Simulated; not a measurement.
# Cu2Sc2O4C, RPBE +U: a self-consistent calculation at fixed positions

Program: an electronic-structure code (development build), plane waves with its own PAW datasets. The cell is a crystal's, with a point defect. It was generated, and needn't be a real material.

## Input

Lengths are in Å, energies in eV and positions fractional. Keys for the starting density, mixing and convergence are left out.

```yaml
crystal:
  lattice:
    - [3.288526, 0.024464, 0.004481]
    - [-1.623077, 2.828227, -0.021352]
    - [0.0158, -0.077803, 11.530288]
  atoms:
    - { symbol: Cu, position: [0.373804, 0.623683, 0.252408] }
    - { symbol: Cu, position: [0.673238, 0.326241, 0.753014] }
    - { symbol: Sc, position: [0.0471, 0.092765, 0.017496] }
    - { symbol: Sc, position: [0.005297, 0.026114, 0.504408] }
    - { symbol: O, position: [0.399006, 0.718277, 0.07881] }
    - { symbol: O, position: [0.7205, 0.399814, 0.57547] }
    - { symbol: O, position: [0.26824, 0.652727, 0.402626] }
    - { symbol: O, position: [0.711517, 0.381321, 0.929099] }
    - { symbol: C, position: [0.3281, 0.605331, 0.657461] }
kpoints:
  mp_grid: { grid: [6, 6, 2], shift: [0.0, 0.0, 0.0] }
magnetization:
  spin_polarized: true
scf:
  occupations: { method: fermi_dirac }
hamiltonian:
  pseudopotentials: { kind: paw }
  xc: rpbe
  hubbard:
    projectors: all-electron-ortho-atomic
    sites:
      - { species: Cu, l: d, u_eff: 5.69 }
      - { species: O, l: p, u_eff: 0.0 }
    v: [{ species: [Cu, O], l: [d, p], v: 1.06, r_cut: 2.131 }]
basis:
  ecutwfc: 420
```

## Result

- Free energy: -20069.2943 eV per cell, -2229.9216 eV per atom (its zero depends on the PAW datasets)
- Energy extrapolated to zero smearing: -20069.2702 eV per cell
- Valence electrons: 88
- k-points at the start of the run: 40
- Spin: collinear, with every site's spin moment under 0.01 μB

Electrons near each atom are the smooth valence density's integral over a sphere (radii in Å: Cu 1.40, Sc 1.40, O 0.95, C 1.06). The spheres may overlap, only waves up to 11 Å⁻¹ are summed, and the values aren't ionic charges.

| Atom | Electrons |
|---|---|
| Cu 1 | 18.85 |
| Cu 2 | 18.70 |
| Sc 3 | 10.31 |
| Sc 4 | 10.13 |
| O 5 | 5.80 |
| O 6 | 5.75 |
| O 7 | 5.73 |
| O 8 | 5.71 |
| C 9 | 3.41 |

Long-wave Fourier components of the smooth valence density, as its integral over the cell times exp(-iG·r), in electrons:

| h k l | d, Å | Re | Im |
|---|---|---|---|
| 0 0 1 | 11.530 | -1.60 | 1.39 |
| 0 0 2 | 5.765 | -6.54 | -3.89 |
| 0 0 3 | 3.843 | 4.45 | -1.37 |
| 0 0 4 | 2.882 | 31.4 | -4.70 |
| 1 0 0 | 2.864 | -11.7 | 0.10 |
| 0 1 0 | 2.840 | -17.4 | -3.25 |
| 1 -1 0 | 2.828 | -5.83 | 6.33 |
| 1 0 -1 | 2.783 | 25.8 | -2.02 |
| 1 0 1 | 2.777 | -31.0 | 4.41 |
| 0 1 -1 | 2.766 | -25.9 | -3.71 |
| 1 -1 1 | 2.752 | 31.3 | -7.31 |
| 0 1 1 | 2.749 | 28.6 | -2.08 |
| 1 -1 -1 | 2.740 | -30.0 | 8.19 |
| 1 0 -2 | 2.570 | 23.8 | -2.31 |

This state isn't known to be the ground state.
